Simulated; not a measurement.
# Cl2Bi4O8Yb2, PBE: a self-consistent calculation at fixed positions

Program: an electronic-structure code (development build), plane waves with its own PAW datasets. The cell is a slab in vacuum. It was generated, and needn't be a real material.

## Input

Lengths are in Å, energies in eV and positions fractional. Keys for the starting density, mixing and convergence are left out.

```yaml
crystal:
  lattice:
    - [3.904832, 0.0, 0.0]
    - [0.215873, 9.179523, 0.0]
    - [0.0, 0.0, 17.552635]
  atoms:
    - { symbol: Cl, position: [0.947319, 0.553515, 0.090905] }
    - { symbol: Cl, position: [0.918867, 0.690877, 0.280605] }
    - { symbol: Bi, position: [0.500531, 0.815625, 0.133171] }
    - { symbol: Bi, position: [0.422037, 0.938316, 0.332203] }
    - { symbol: Bi, position: [0.527588, 0.288917, 0.024419] }
    - { symbol: Bi, position: [0.508594, 0.411556, 0.24252] }
    - { symbol: O, position: [0.975676, 0.933026, 0.105112] }
    - { symbol: O, position: [0.000428, 0.043008, 0.32059] }
    - { symbol: O, position: [0.538492, 0.827603, 0.00649] }
    - { symbol: O, position: [0.452779, 0.989391, 0.202715] }
    - { symbol: O, position: [0.973885, 0.176565, 0.046568] }
    - { symbol: O, position: [0.953387, 0.336169, 0.276559] }
    - { symbol: O, position: [0.440895, 0.259861, 0.155733] }
    - { symbol: O, position: [0.488133, 0.39785, 0.371004] }
    - { symbol: Yb, position: [0.008989, 0.123681, 0.187568] }
    - { symbol: Yb, position: [0.009248, 0.25785, 0.394474] }
kpoints:
  mp_grid: { grid: [5, 2, 1], shift: [0.0, 0.0, 0.0] }
magnetization:
  spin_polarized: false
scf:
  occupations: { method: fermi_dirac }
  lower_state_search: "off"
hamiltonian:
  pseudopotentials: { kind: paw }
  xc: pbe
basis:
  ecutwfc: 420
```

## Result

- Free energy: -83872.6158 eV per cell, -5242.0385 eV per atom (its zero depends on the PAW datasets)
- Energy extrapolated to zero smearing: -83872.3301 eV per cell
- Valence electrons: 170
- k-points at the start of the run: 6
- Spin: not polarised

Electrons near each atom are the smooth valence density's integral over a sphere (radii in Å: Cl 1.28, Bi 1.40, O 0.95, Yb 1.40). The spheres may overlap, only waves up to 11 Å⁻¹ are summed, and the values aren't ionic charges.

| Atom | Electrons |
|---|---|
| Cl 1 | 6.15 |
| Cl 2 | 6.16 |
| Bi 3 | 12.87 |
| Bi 4 | 12.94 |
| Bi 5 | 12.65 |
| Bi 6 | 13.02 |
| O 7 | 5.56 |
| O 8 | 5.78 |
| O 9 | 5.30 |
| O 10 | 5.77 |
| O 11 | 5.59 |
| O 12 | 5.80 |
| O 13 | 5.71 |
| O 14 | 5.57 |
| Yb 15 | 22.19 |
| Yb 16 | 22.10 |

Long-wave Fourier components of the smooth valence density, as its integral over the cell times exp(-iG·r), in electrons:

| h k l | d, Å | Re | Im |
|---|---|---|---|
| 0 0 1 | 17.553 | 26.6 | -119 |
| 0 1 0 | 9.180 | 23.7 | -45.9 |
| 0 0 2 | 8.776 | -27.3 | -10.4 |
| 0 1 1 | 8.134 | -21.5 | -11.5 |
| 0 1 -1 | 8.134 | 38.6 | 27.1 |
| 0 1 2 | 6.343 | 4.71 | -9.82 |
| 0 1 -2 | 6.343 | -23.0 | 13.1 |
| 0 0 3 | 5.851 | 12.8 | -17.7 |
| 0 1 3 | 4.934 | -18.6 | -8.26 |
| 0 1 -3 | 4.934 | -0.84 | -3.80 |
| 0 2 0 | 4.590 | -22.4 | 18.4 |
| 0 2 1 | 4.441 | 3.71 | 0.95 |
| 0 2 -1 | 4.441 | -14.4 | -7.37 |
| 0 0 4 | 4.388 | -14.9 | 1.41 |

This state isn't known to be the ground state.
